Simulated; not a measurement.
# Mn2As2Zn, a composed functional: a self-consistent calculation at fixed positions

Program: an electronic-structure code (development build), plane waves with its own PAW datasets. The cell is strained, with displaced atoms. It was generated, and needn't be a real material.

## Input

Lengths are in Å, energies in eV and positions fractional. Keys for the starting density, mixing and convergence are left out.

```yaml
crystal:
  lattice:
    - [4.049912, -0.003366, -0.005299]
    - [-2.02787, 3.578535, 0.078176]
    - [-0.008496, 0.139825, 6.630435]
  atoms:
    - { symbol: Mn, position: [0.322396, 0.672866, 0.368602], spin: -4.5 }
    - { symbol: Mn, position: [0.701164, 0.355149, 0.650267], spin: 4.5 }
    - { symbol: As, position: [0.346067, 0.667753, 0.767835] }
    - { symbol: As, position: [0.67579, 0.358619, 0.217321] }
    - { symbol: Zn, position: [0.972287, 0.986799, 0.008421] }
kpoints:
  mp_grid: { grid: [5, 5, 3], shift: [0, 0, 0] }
magnetization:
  spin_polarized: true
scf:
  occupations: { method: fermi_dirac, width: 0.0255 }
hamiltonian:
  pseudopotentials: { kind: paw }
  xc:
    exchange: pbe
    correlation: pbe
    exx: { coeff: 0.481, omega: 0.211 }
basis:
  ecutwfc: 420
```

## Result

- Free energy: -20834.0114 eV per cell, -4166.8023 eV per atom (its zero depends on the PAW datasets)
- Energy extrapolated to zero smearing: -20834.0114 eV per cell
- Valence electrons: 72
- k-points at the start of the run: 38
- Spin: collinear
- Total spin moment of the cell: about 0.0 μB

Electrons near each atom are the smooth valence density's integral over a sphere (radii in Å: Mn 1.40, As 1.40, Zn 1.40). The spheres may overlap, only waves up to 11 Å⁻¹ are summed, and the values aren't ionic charges. The spin moments are the program's own, from other spheres that don't overlap.

| Atom | Electrons | Spin moment, μB |
|---|---|---|
| Mn 1 | 14.04 | -4.42 |
| Mn 2 | 14.10 | 4.36 |
| As 3 | 14.38 | 0.01 |
| As 4 | 14.30 | -0.01 |
| Zn 5 | 10.92 | -0.01 |

Long-wave Fourier components of the smooth valence density, as its integral over the cell times exp(-iG·r), in electrons:

| h k l | d, Å | Re | Im |
|---|---|---|---|
| 0 0 1 | 6.626 | -2.00 | 0.65 |
| 0 1 0 | 3.575 | -15.8 | 2.90 |
| 1 -1 0 | 3.526 | -13.4 | 0.52 |
| 1 0 0 | 3.521 | -10.7 | 2.97 |
| 0 0 2 | 3.313 | -15.9 | -2.37 |
| 0 1 1 | 3.203 | 10.6 | -2.16 |
| 1 -1 -1 | 3.143 | 20.2 | 0.28 |
| 1 0 1 | 3.134 | 14.5 | 2.04 |
| 0 1 -1 | 3.092 | 17.0 | -0.58 |
| 1 0 -1 | 3.086 | 9.22 | 3.88 |
| 1 -1 1 | 3.083 | 9.60 | -1.83 |
| 0 1 2 | 2.483 | -0.30 | 2.57 |
| 1 -1 -2 | 2.443 | 35.3 | 2.72 |
| 1 0 2 | 2.436 | 37.6 | -2.53 |

This state isn't known to be the ground state.
